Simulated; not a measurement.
# Ti2O4, r2SCAN with spin-orbit coupling: a self-consistent calculation at fixed positions

Program: an electronic-structure code (development build), plane waves with its own PAW datasets. The cell is strained, with displaced atoms. It was generated, and needn't be a real material.

## Input

Lengths are in Å, energies in eV and positions fractional. Keys for the starting density, mixing and convergence are left out.

```yaml
crystal:
  lattice:
    - [-1.98230353, 2.08740004, 4.80481187]
    - [1.91951902, -1.9629718, 4.73039923]
    - [1.86551193, 1.8461802, -4.75535459]
  atoms:
    - { symbol: Ti, position: [0.99018326, 0.00638087, 0.0068524], spin: 1, spin_axis: [0.34346, 0.3399, -0.8755] }
    - { symbol: Ti, position: [0.75458696, 0.24274657, 0.48503329], spin: 1, spin_axis: [0.34346, 0.3399, -0.8755] }
    - { symbol: O, position: [0.17563988, 0.18284463, 0.00432283] }
    - { symbol: O, position: [0.9177064, 0.41823376, 0.49317925] }
    - { symbol: O, position: [0.57012026, 0.0817395, 0.52135685] }
    - { symbol: O, position: [0.82387367, 0.81826196, 0.99554354] }
kpoints:
  mp_grid: { grid: [5, 5, 7], shift: [0.0, 0.0, 0.5] }
magnetization:
  noncollinear: true
  spin_orbit: true
scf:
  occupations: { method: cold, width: 0.1181 }
hamiltonian:
  pseudopotentials: { kind: paw_fr }
  xc: r2scan
basis:
  ecutwfc: 500
```

## Result

- Free energy: -7285.8253 eV per cell, -1214.3042 eV per atom (its zero depends on the PAW datasets)
- Energy extrapolated to zero smearing: -7285.8253 eV per cell
- Valence electrons: 48
- k-points at the start of the run: 175
- Spin: spinor wavefunctions, with every site's spin moment under 0.01 μB

Electrons near each atom are the smooth valence density's integral over a sphere (radii in Å: Ti 1.40, O 0.95). The spheres may overlap, only waves up to 11 Å⁻¹ are summed, and the values aren't ionic charges.

| Atom | Electrons |
|---|---|
| Ti 1 | 12.90 |
| Ti 2 | 12.92 |
| O 3 | 5.84 |
| O 4 | 6.06 |
| O 5 | 5.81 |
| O 6 | 6.01 |

Long-wave Fourier components of the smooth valence density, as its integral over the cell times exp(-iG·r), in electrons:

| h k l | d, Å | Re | Im |
|---|---|---|---|
| 1 1 -1 | 4.766 | 0.11 | 1.83 |
| 1 0 0 | 3.663 | 12.7 | 13.3 |
| 0 1 -1 | 3.599 | 12.6 | 12.2 |
| 1 0 -1 | 3.528 | 12.0 | -10.8 |
| 0 1 0 | 3.499 | 12.4 | -13.1 |
| 1 -1 0 | 2.809 | -0.01 | 0.93 |
| 0 0 1 | 2.645 | 0.06 | -0.50 |
| 2 1 -1 | 2.501 | -3.40 | 2.48 |
| 2 0 -1 | 2.449 | 2.44 | -0.53 |
| 2 1 -2 | 2.447 | 0.64 | -0.51 |
| 1 2 -2 | 2.441 | -3.43 | 2.03 |
| 1 2 -1 | 2.418 | -0.75 | -1.47 |
| 0 2 -1 | 2.392 | 2.45 | -0.42 |
| 2 2 -2 | 2.383 | 7.63 | -0.43 |

This state isn't known to be the ground state.
